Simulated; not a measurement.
# C4O4, a composed functional: a self-consistent calculation at fixed positions

Program: an electronic-structure code (development build), plane waves with its own PAW datasets. The cell is strained, with displaced atoms. It was generated, and needn't be a real material.

## Input

Lengths are in Å, energies in eV and positions fractional. Keys for the starting density, mixing and convergence are left out.

```yaml
crystal:
  lattice:
    - [5.72398817, -0.00603818, 0.00248682]
    - [-0.00603818, 5.72425327, 0.01016459]
    - [0.00248682, 0.01016459, 5.7207316]
  atoms:
    - { symbol: C, position: [0.95537315, 0.96320395, 0.95565741] }
    - { symbol: C, position: [0.54264777, 0.04467452, 0.46469153] }
    - { symbol: C, position: [0.46389979, 0.54298099, 0.05003189] }
    - { symbol: C, position: [0.05059416, 0.4607768, 0.54282896] }
    - { symbol: O, position: [0.06249907, 0.06419183, 0.06446931] }
    - { symbol: O, position: [0.42289122, 0.93737645, 0.56880924] }
    - { symbol: O, position: [0.56098543, 0.43653074, 0.9301194] }
    - { symbol: O, position: [0.93423311, 0.57229647, 0.43908593] }
kpoints:
  mp_grid: { grid: [2, 2, 2], shift: [0, 0, 0] }
magnetization:
  spin_polarized: false
scf:
  occupations: { method: fermi_dirac }
hamiltonian:
  pseudopotentials: { kind: paw }
  xc:
    exchange: hjs_pbesol
    correlation: pbesol
    exx: { coeff: 0.29, omega: 0.283 }
basis:
  ecutwfc: 420
```

## Result

The hybrid ran on the mesh above. Its free energy and density were then corrected to a 3×3×3 mesh, by adding the change that a PBEsol run showed between the two meshes.

- Free energy: -3235.4222 eV per cell, -404.4278 eV per atom (its zero depends on the PAW datasets)
- Valence electrons: 40
- k-points at the start of the run: 8
- Spin: not polarised

Electrons near each atom are the smooth valence density's integral over a sphere (radii in Å: C 1.06, O 0.95). The spheres may overlap, only waves up to 11 Å⁻¹ are summed, and the values aren't ionic charges.

| Atom | Electrons |
|---|---|
| C 1 | 5.23 |
| C 2 | 4.94 |
| C 3 | 5.06 |
| C 4 | 4.92 |
| O 5 | 6.19 |
| O 6 | 6.09 |
| O 7 | 6.13 |
| O 8 | 6.08 |

Long-wave Fourier components of the smooth valence density, as its integral over the cell times exp(-iG·r), in electrons:

| h k l | d, Å | Re | Im |
|---|---|---|---|
| 0 1 0 | 5.724 | 0.14 | 0.16 |
| 1 0 0 | 5.724 | 0.05 | -0.37 |
| 0 0 1 | 5.721 | -0.17 | 0.46 |
| 0 1 1 | 4.054 | 0.24 | -4.33 |
| 1 -1 0 | 4.052 | 0.48 | -4.67 |
| 1 0 1 | 4.048 | 0.04 | -3.88 |
| 1 0 -1 | 4.045 | -0.27 | 4.80 |
| 1 1 0 | 4.043 | 0.40 | -4.09 |
| 0 1 -1 | 4.039 | -0.05 | -4.59 |
| 1 -1 -1 | 3.309 | 22.3 | 1.80 |
| 1 1 1 | 3.307 | 22.5 | 0.39 |
| 1 -1 1 | 3.304 | 22.8 | -0.32 |
| 1 1 -1 | 3.297 | 22.3 | -0.92 |
| 0 2 0 | 2.862 | 18.4 | -0.62 |

This state isn't known to be the ground state.
